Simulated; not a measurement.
# U4Mn8, PBE +U: a self-consistent calculation at fixed positions

Program: an electronic-structure code (development build), plane waves with its own PAW datasets. The cell matches entry 1537900 of the Crystallography Open Database, at 1.036 times its volume per atom.

## Input

Lengths are in Å, energies in eV and positions fractional. Keys for the starting density, mixing and convergence are left out.

```yaml
crystal:
  lattice:
    - [3.62122285, 3.62122285, 7.24244569]
    - [7.24244569, 3.62122285, 3.62122285]
    - [3.62122285, 7.24244569, 3.62122285]
  atoms:
    - { symbol: U, position: [0.0, 0.0, 0.0], spin: 2.0 }
    - { symbol: U, position: [0.5, 0.5, 0.5], spin: 2.0 }
    - { symbol: U, position: [0.125, 0.125, 0.125], spin: 2.0 }
    - { symbol: U, position: [0.625, 0.625, 0.625], spin: 2.0 }
    - { symbol: Mn, position: [0.3125, 0.3125, 0.3125], spin: 4.5 }
    - { symbol: Mn, position: [0.8125, 0.8125, 0.8125], spin: 4.5 }
    - { symbol: Mn, position: [0.0625, 0.5625, 0.0625], spin: 4.5 }
    - { symbol: Mn, position: [0.5625, 0.0625, 0.5625], spin: 4.5 }
    - { symbol: Mn, position: [0.0625, 0.5625, 0.5625], spin: 4.5 }
    - { symbol: Mn, position: [0.5625, 0.0625, 0.0625], spin: 4.5 }
    - { symbol: Mn, position: [0.0625, 0.0625, 0.5625], spin: 4.5 }
    - { symbol: Mn, position: [0.5625, 0.5625, 0.0625], spin: 4.5 }
kpoints:
  mp_grid: { grid: [4, 4, 4], shift: [0.5, 0.5, 0.5] }
magnetization:
  spin_polarized: true
scf:
  occupations: { method: fermi_dirac }
  lower_state_search: full
hamiltonian:
  pseudopotentials: { kind: paw }
  xc: pbe
  hubbard:
    projectors: all-electron-ortho-atomic
    sites:
      - { species: Mn, l: d, u_eff: 4.81 }
      - { species: U, l: f, u_eff: 4.16 }
basis:
  ecutwfc: 420
```

## Result

- Free energy: -87516.1315 eV per cell, -7293.0110 eV per atom (its zero depends on the PAW datasets)
- Energy extrapolated to zero smearing: -87515.9968 eV per cell
- Valence electrons: 176
- k-points at the start of the run: 32 (the crystal's symmetry wasn't imposed)
- Spin: collinear
- Total spin moment of the cell: about -0.1 μB

Electrons near each atom are the smooth valence density's integral over a sphere (radii in Å: U 1.40, Mn 1.40). The spheres may overlap, only waves up to 11 Å⁻¹ are summed, and the values aren't ionic charges. The spin moments are the program's own, from other spheres that don't overlap.

| Atom | Electrons | Spin moment, μB |
|---|---|---|
| U 1 | 11.32 | -2.46 |
| U 2 | 11.32 | -2.46 |
| U 3 | 11.31 | 2.45 |
| U 4 | 11.31 | 2.45 |
| Mn 5 | 14.74 | -3.90 |
| Mn 6 | 14.74 | -3.90 |
| Mn 7 | 14.75 | 3.86 |
| Mn 8 | 14.75 | 3.86 |
| Mn 9 | 14.74 | 3.89 |
| Mn 10 | 14.74 | 3.89 |
| Mn 11 | 14.75 | -3.87 |
| Mn 12 | 14.75 | -3.87 |

Long-wave Fourier components of the smooth valence density, as the integral over the cell of the density times exp(-iG·r), in electrons:

| h k l | d, Å | Re | Im |
|---|---|---|---|
| 2 2 2 | 4.181 | -17.5 | -17.5 |
| 0 1 1 | 4.181 | -17.5 | 17.5 |
| 1 0 1 | 4.181 | -17.5 | 17.5 |
| 1 1 0 | 4.181 | -17.5 | 17.5 |
| 2 1 1 | 3.621 | 0.00 | 0.03 |
| 2 3 3 | 2.561 | 16.1 | -0.04 |
| 3 2 3 | 2.561 | 16.2 | -0.04 |
| 3 3 2 | 2.561 | 16.3 | 0.04 |
| 0 1 -1 | 2.561 | 16.2 | 0.04 |
| 1 0 -1 | 2.561 | 16.2 | 0.04 |
| 1 -1 0 | 2.561 | 16.3 | -0.04 |
| 3 3 4 | 2.184 | 28.5 | -28.4 |
| 3 4 3 | 2.184 | 28.3 | -28.4 |
| 4 3 3 | 2.184 | 28.3 | -28.4 |

This state isn't known to be the ground state. An open f shell has many self-consistent states, and a run often ends in a higher one.
